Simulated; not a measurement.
# Se4Ag4Pb4, a composed functional: a self-consistent calculation at fixed positions

Program: an electronic-structure code (development build), plane waves with its own PAW datasets. The cell is a known structure type with other elements put in, then strained and with its atoms displaced. It was generated, and needn't be a real material.

## Input

Lengths are in Å, energies in eV and positions fractional. Keys for the starting density, mixing and convergence are left out.

```yaml
crystal:
  lattice:
    - [7.73787, -0.019838, 0.002004]
    - [-0.012307, 4.828577, -0.004521]
    - [0.002329, -0.008471, 9.096956]
  atoms:
    - { symbol: Se, position: [0.301103, 0.263721, 0.097213] }
    - { symbol: Se, position: [0.18105, 0.731655, 0.610595] }
    - { symbol: Se, position: [0.805721, 0.251217, 0.403971] }
    - { symbol: Se, position: [0.694101, 0.742114, 0.887561] }
    - { symbol: Ag, position: [0.667232, 0.263547, 0.077795] }
    - { symbol: Ag, position: [0.841339, 0.744499, 0.576333] }
    - { symbol: Ag, position: [0.157489, 0.263114, 0.418099] }
    - { symbol: Ag, position: [0.320255, 0.734266, 0.923422] }
    - { symbol: Pb, position: [0.489366, 0.253993, 0.673763] }
    - { symbol: Pb, position: [0.000708, 0.726162, 0.170809] }
    - { symbol: Pb, position: [0.993236, 0.258492, 0.816461] }
    - { symbol: Pb, position: [0.508392, 0.72835, 0.307123] }
kpoints:
  mp_grid: { grid: [3, 4, 2], shift: [0.0, 0.5, 0.5] }
magnetization:
  spin_polarized: false
scf:
  occupations: { method: gaussian, width: 0.0364 }
  lower_state_search: "off"
hamiltonian:
  pseudopotentials: { kind: paw }
  xc:
    exchange: { pbe: { weight: 1.0, kappa: 0.538, mu: 0.197 } }
    correlation: lyp
basis:
  ecutwfc: 420
```

## Result

- Free energy: -99431.1297 eV per cell, -8285.9275 eV per atom (its zero depends on the PAW datasets)
- Energy extrapolated to zero smearing: -99431.1297 eV per cell
- Valence electrons: 196
- k-points at the start of the run: 12
- Spin: not polarised

Electrons near each atom are the smooth valence density's integral over a sphere (radii in Å: Se 1.40, Ag 1.40, Pb 1.40). The spheres may overlap, only waves up to 11 Å⁻¹ are summed, and the values aren't ionic charges.

| Atom | Electrons |
|---|---|
| Se 1 | 14.84 |
| Se 2 | 14.86 |
| Se 3 | 14.84 |
| Se 4 | 14.81 |
| Ag 5 | 17.87 |
| Ag 6 | 17.92 |
| Ag 7 | 17.89 |
| Ag 8 | 17.89 |
| Pb 9 | 11.79 |
| Pb 10 | 11.82 |
| Pb 11 | 11.81 |
| Pb 12 | 11.81 |

Long-wave Fourier components of the smooth valence density, as its integral over the cell times exp(-iG·r), in electrons:

| h k l | d, Å | Re | Im |
|---|---|---|---|
| 0 0 1 | 9.097 | 0.94 | 1.41 |
| 1 0 0 | 7.738 | 4.56 | 0.07 |
| 1 0 1 | 5.896 | -26.0 | -0.87 |
| 1 0 -1 | 5.893 | -27.3 | -4.26 |
| 0 1 0 | 4.829 | -12.2 | -0.21 |
| 0 0 2 | 4.548 | 22.6 | -2.18 |
| 0 1 -1 | 4.268 | 23.6 | 0.11 |
| 0 1 1 | 4.262 | -26.4 | 3.02 |
| 1 -1 0 | 4.106 | -0.34 | 0.91 |
| 1 1 0 | 4.087 | -0.02 | 4.01 |
| 1 0 2 | 3.922 | -1.47 | 0.08 |
| 1 0 -2 | 3.920 | 6.57 | -0.20 |
| 2 0 0 | 3.869 | -29.2 | -2.52 |
| 1 -1 1 | 3.745 | -4.64 | -1.55 |

This state isn't known to be the ground state.
